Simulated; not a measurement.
# Pd2ErSn, PBEsol: a self-consistent calculation at fixed positions

Program: an electronic-structure code (development build), plane waves with its own PAW datasets. The cell is a known structure type with other elements put in, at an estimated volume. It was generated, and needn't be a real material.

## Input

Lengths are in Å, energies in eV and positions fractional. Keys for the starting density, mixing and convergence are left out.

```yaml
crystal:
  lattice:
    - [0.0, 3.297578, 3.297578]
    - [3.297578, 0.0, 3.297578]
    - [3.297578, 3.297578, 0.0]
  atoms:
    - { symbol: Pd, position: [0.25, 0.25, 0.25] }
    - { symbol: Pd, position: [0.75, 0.75, 0.75] }
    - { symbol: Er, position: [0.5, 0.5, 0.5] }
    - { symbol: Sn, position: [0.0, 0.0, 0.0] }
kpoints:
  mp_grid: { grid: [5, 5, 5], shift: [0.0, 0.0, 0.0] }
magnetization:
  spin_polarized: false
scf:
  occupations: { method: fermi_dirac }
  lower_state_search: "off"
hamiltonian:
  pseudopotentials: { kind: paw }
  xc: pbesol
basis:
  ecutwfc: 420
```

## Result

- Free energy: -31738.7293 eV per cell, -7934.6823 eV per atom (its zero depends on the PAW datasets)
- Energy extrapolated to zero smearing: -31738.4250 eV per cell
- Valence electrons: 72
- k-points at the start of the run: 10
- Spin: not polarised

Electrons near each atom are the smooth valence density's integral over a sphere (radii in Å: Pd 1.40, Er 1.40, Sn 1.40). The spheres may overlap, only waves up to 11 Å⁻¹ are summed, and the values aren't ionic charges.

| Atom | Electrons |
|---|---|
| Pd 1 | 17.39 |
| Pd 2 | 17.39 |
| Er 3 | 20.22 |
| Sn 4 | 12.38 |

Long-wave Fourier components of the smooth valence density, as its integral over the cell times exp(-iG·r), in electrons:

| h k l | d, Å | Re | Im |
|---|---|---|---|
| 0 0 1 | 3.808 | -6.90 | 0.00 |
| 0 1 0 | 3.808 | -6.90 | 0.00 |
| 1 0 0 | 3.808 | -6.90 | 0.00 |
| 1 1 1 | 3.808 | -6.90 | 0.00 |
| 0 1 1 | 3.298 | -0.79 | 0.00 |
| 1 0 1 | 3.298 | -0.79 | 0.00 |
| 1 1 0 | 3.298 | -0.79 | 0.00 |
| 0 1 -1 | 2.332 | 36.4 | 0.00 |
| 1 0 -1 | 2.332 | 36.4 | 0.00 |
| 1 1 2 | 2.332 | 36.4 | 0.00 |
| 1 2 1 | 2.332 | 36.4 | 0.00 |
| 1 -1 0 | 2.332 | 36.4 | 0.00 |
| 2 1 1 | 2.332 | 36.4 | 0.00 |
| 0 1 2 | 1.988 | -5.00 | 0.00 |

This state isn't known to be the ground state.
